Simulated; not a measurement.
# Se8Lu4Cd2, a composed functional: a self-consistent calculation at fixed positions

Program: an electronic-structure code (development build), plane waves with its own PAW datasets. The cell is a known structure type with other elements put in, at an estimated volume. It was generated, and needn't be a real material.

## Input

Lengths are in Å, energies in eV and positions fractional. Keys for the starting density, mixing and convergence are left out.

```yaml
crystal:
  lattice:
    - [0.0, 5.764216, 5.764216]
    - [5.764216, 0.0, 5.764216]
    - [5.764216, 5.764216, 0.0]
  atoms:
    - { symbol: Se, position: [0.378, 0.378, 0.378] }
    - { symbol: Se, position: [0.384, 0.872, 0.872] }
    - { symbol: Se, position: [0.378, 0.378, 0.866] }
    - { symbol: Se, position: [0.872, 0.384, 0.872] }
    - { symbol: Se, position: [0.866, 0.378, 0.378] }
    - { symbol: Se, position: [0.872, 0.872, 0.872] }
    - { symbol: Se, position: [0.378, 0.866, 0.378] }
    - { symbol: Se, position: [0.872, 0.872, 0.384] }
    - { symbol: Lu, position: [0.625, 0.625, 0.625] }
    - { symbol: Lu, position: [0.125, 0.625, 0.625] }
    - { symbol: Lu, position: [0.625, 0.625, 0.125] }
    - { symbol: Lu, position: [0.625, 0.125, 0.625] }
    - { symbol: Cd, position: [0.0, 0.0, 0.0] }
    - { symbol: Cd, position: [0.25, 0.25, 0.25] }
kpoints:
  mp_grid: { grid: [3, 3, 3], shift: [0.0, 0.0, 0.0] }
magnetization:
  spin_polarized: false
scf:
  occupations: { method: fermi_dirac, width: 0.0368 }
  lower_state_search: "off"
hamiltonian:
  pseudopotentials: { kind: paw }
  xc: { exchange: r2scan, correlation: pbesol }
basis:
  ecutwfc: 500
```

## Result

- Free energy: -119473.3931 eV per cell, -8533.8138 eV per atom (its zero depends on the PAW datasets)
- Energy extrapolated to zero smearing: -119473.3931 eV per cell
- Valence electrons: 268
- k-points at the start of the run: 4
- Spin: not polarised

Electrons near each atom are the smooth valence density's integral over a sphere (radii in Å: Se 1.40, Lu 1.40, Cd 1.40). The spheres may overlap, only waves up to 11 Å⁻¹ are summed, and the values aren't ionic charges.

| Atom | Electrons |
|---|---|
| Se 1 | 15.20 |
| Se 2 | 15.20 |
| Se 3 | 15.20 |
| Se 4 | 15.20 |
| Se 5 | 15.20 |
| Se 6 | 15.20 |
| Se 7 | 15.20 |
| Se 8 | 15.20 |
| Lu 9 | 22.67 |
| Lu 10 | 22.67 |
| Lu 11 | 22.67 |
| Lu 12 | 22.67 |
| Cd 13 | 18.76 |
| Cd 14 | 18.76 |

Long-wave Fourier components of the smooth valence density, as its integral over the cell times exp(-iG·r), in electrons:

| h k l | d, Å | Re | Im |
|---|---|---|---|
| 0 0 1 | 6.656 | -16.2 | 16.2 |
| 0 1 0 | 6.656 | -16.2 | 16.2 |
| 1 0 0 | 6.656 | -16.2 | 16.2 |
| 1 1 1 | 6.656 | -16.2 | -16.2 |
| 0 1 -1 | 4.076 | 31.5 | 0.00 |
| 1 0 -1 | 4.076 | 31.5 | 0.00 |
| 1 1 2 | 4.076 | 31.5 | 0.00 |
| 1 -1 0 | 4.076 | 31.5 | 0.00 |
| 1 2 1 | 4.076 | 31.5 | 0.00 |
| 2 1 1 | 4.076 | 31.5 | 0.00 |
| 0 1 2 | 3.476 | 40.1 | 40.1 |
| 0 2 1 | 3.476 | 40.1 | 40.1 |
| 1 0 2 | 3.476 | 40.1 | 40.1 |
| 1 1 -1 | 3.476 | 40.1 | -40.1 |

This state isn't known to be the ground state.
